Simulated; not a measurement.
# BaPd2As2, PBE: a self-consistent calculation at fixed positions

Program: an electronic-structure code (development build), plane waves with its own PAW datasets. The cell is a known structure type with other elements put in, at an estimated volume. It was generated, and needn't be a real material.

## Input

Lengths are in Å, energies in eV and positions fractional. Keys for the starting density, mixing and convergence are left out.

```yaml
crystal:
  lattice:
    - [0.0, 4.51131388, 0.0]
    - [4.51131388, 0.0, 0.0]
    - [2.25565643, 2.25565643, -5.32594712]
  atoms:
    - { symbol: Ba, position: [0.0, 0.0, 0.0] }
    - { symbol: Pd, position: [0.75, 0.25, 0.5], spin: 1, spin_axis: [0.36334, 0.36334, -0.85789] }
    - { symbol: Pd, position: [0.25, 0.75, 0.5], spin: 1, spin_axis: [0.36334, 0.36334, -0.85789] }
    - { symbol: As, position: [0.3842, 0.3842, 0.2316] }
    - { symbol: As, position: [0.6158, 0.6158, 0.7684] }
kpoints:
  mp_grid: { grid: [4, 4, 4], shift: [0.0, 0.0, 0.0] }
magnetization:
  noncollinear: true
  spin_orbit: false
scf:
  occupations: { method: fermi_dirac }
hamiltonian:
  pseudopotentials: { kind: paw }
  xc: pbe
basis:
  ecutwfc: 420
```

## Result

- Free energy: -29611.1945 eV per cell, -5922.2389 eV per atom (its zero depends on the PAW datasets)
- Energy extrapolated to zero smearing: -29611.1580 eV per cell
- Valence electrons: 76
- k-points at the start of the run: 64 (the crystal's symmetry wasn't imposed)
- Spin: spinor wavefunctions, with every site's spin moment under 0.01 μB

Electrons near each atom are the smooth valence density's integral over a sphere (radii in Å: Ba 1.40, Pd 1.40, As 1.40). The spheres may overlap, only waves up to 11 Å⁻¹ are summed, and the values aren't ionic charges.

| Atom | Electrons |
|---|---|
| Ba 1 | 7.42 |
| Pd 2 | 17.22 |
| Pd 3 | 17.22 |
| As 4 | 14.11 |
| As 5 | 14.11 |

Long-wave Fourier components of the smooth valence density, as its integral over the cell times exp(-iG·r), in electrons:

| h k l | d, Å | Re | Im |
|---|---|---|---|
| 0 0 1 | 5.326 | -21.3 | 0.00 |
| 0 1 0 | 4.154 | -12.4 | 0.00 |
| 1 0 0 | 4.154 | -12.4 | 0.00 |
| 0 1 1 | 4.154 | -12.4 | 0.00 |
| 1 0 1 | 4.154 | -12.4 | 0.00 |
| 1 -1 0 | 3.190 | 0.17 | 0.00 |
| 1 1 1 | 3.190 | 0.17 | 0.00 |
| 0 1 -1 | 2.790 | 13.9 | 0.00 |
| 1 0 -1 | 2.790 | 13.9 | 0.00 |
| 0 1 2 | 2.790 | 13.9 | 0.00 |
| 1 0 2 | 2.790 | 13.9 | 0.00 |
| 1 1 0 | 2.737 | 26.6 | 0.00 |
| 1 -1 1 | 2.737 | 26.6 | 0.00 |
| 1 -1 -1 | 2.737 | 26.6 | 0.00 |

This state isn't known to be the ground state.
